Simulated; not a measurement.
# LuNaS2, PBE: a self-consistent calculation at fixed positions

Program: an electronic-structure code (development build), plane waves with its own PAW datasets. The cell is disordered. It was generated, and needn't be a real material.

## Input

Lengths are in Å, energies in eV and positions fractional. Keys for the starting density, mixing and convergence are left out.

```yaml
crystal:
  lattice:
    - [4.475472, 0.367095, -0.083554]
    - [-0.203613, 4.350432, -0.497385]
    - [-0.290841, 0.64231, 4.57496]
  atoms:
    - { symbol: Lu, position: [0.229885, 0.776483, 0.317593] }
    - { symbol: Na, position: [0.17922, 0.277848, 0.813226] }
    - { symbol: S, position: [0.697962, 0.920453, 0.951323] }
    - { symbol: S, position: [0.723683, 0.406409, 0.154839] }
kpoints:
  mp_grid: { grid: [4, 4, 4], shift: [0.0, 0.0, 0.0] }
magnetization:
  spin_polarized: false
scf:
  occupations: { method: methfessel_paxton, width: 0.0192 }
  lower_state_search: "off"
hamiltonian:
  pseudopotentials: { kind: paw }
  xc: pbe
basis:
  ecutwfc: 420
```

## Result

- Free energy: -18023.6755 eV per cell, -4505.9189 eV per atom (its zero depends on the PAW datasets)
- Energy extrapolated to zero smearing: -18023.6755 eV per cell
- Valence electrons: 46
- k-points at the start of the run: 36
- Spin: not polarised

Electrons near each atom are the smooth valence density's integral over a sphere (radii in Å: Lu 1.40, Na 1.40, S 1.32). The spheres may overlap, only waves up to 11 Å⁻¹ are summed, and the values aren't ionic charges.

| Atom | Electrons |
|---|---|
| Lu 1 | 22.74 |
| Na 2 | 8.45 |
| S 3 | 5.32 |
| S 4 | 5.33 |

Long-wave Fourier components of the smooth valence density, as its integral over the cell times exp(-iG·r), in electrons:

| h k l | d, Å | Re | Im |
|---|---|---|---|
| 0 0 1 | 4.615 | 0.88 | -14.0 |
| 1 0 0 | 4.477 | 3.83 | -19.2 |
| 0 1 0 | 4.378 | 2.16 | 12.2 |
| 1 0 -1 | 3.334 | 8.02 | 8.66 |
| 0 1 1 | 3.227 | 19.9 | -10.3 |
| 1 1 0 | 3.193 | 11.0 | -2.68 |
| 0 1 -1 | 3.128 | -20.8 | -8.15 |
| 1 0 1 | 3.106 | -9.63 | 9.53 |
| 1 -1 0 | 3.071 | -11.8 | -0.92 |
| 1 1 -1 | 2.661 | -8.83 | 21.7 |
| 1 -1 -1 | 2.644 | 17.7 | -15.2 |
| 1 1 1 | 2.592 | -9.97 | -21.2 |
| 1 -1 1 | 2.478 | -1.25 | 22.3 |
| 0 0 2 | 2.308 | -13.0 | 14.4 |

This state isn't known to be the ground state.
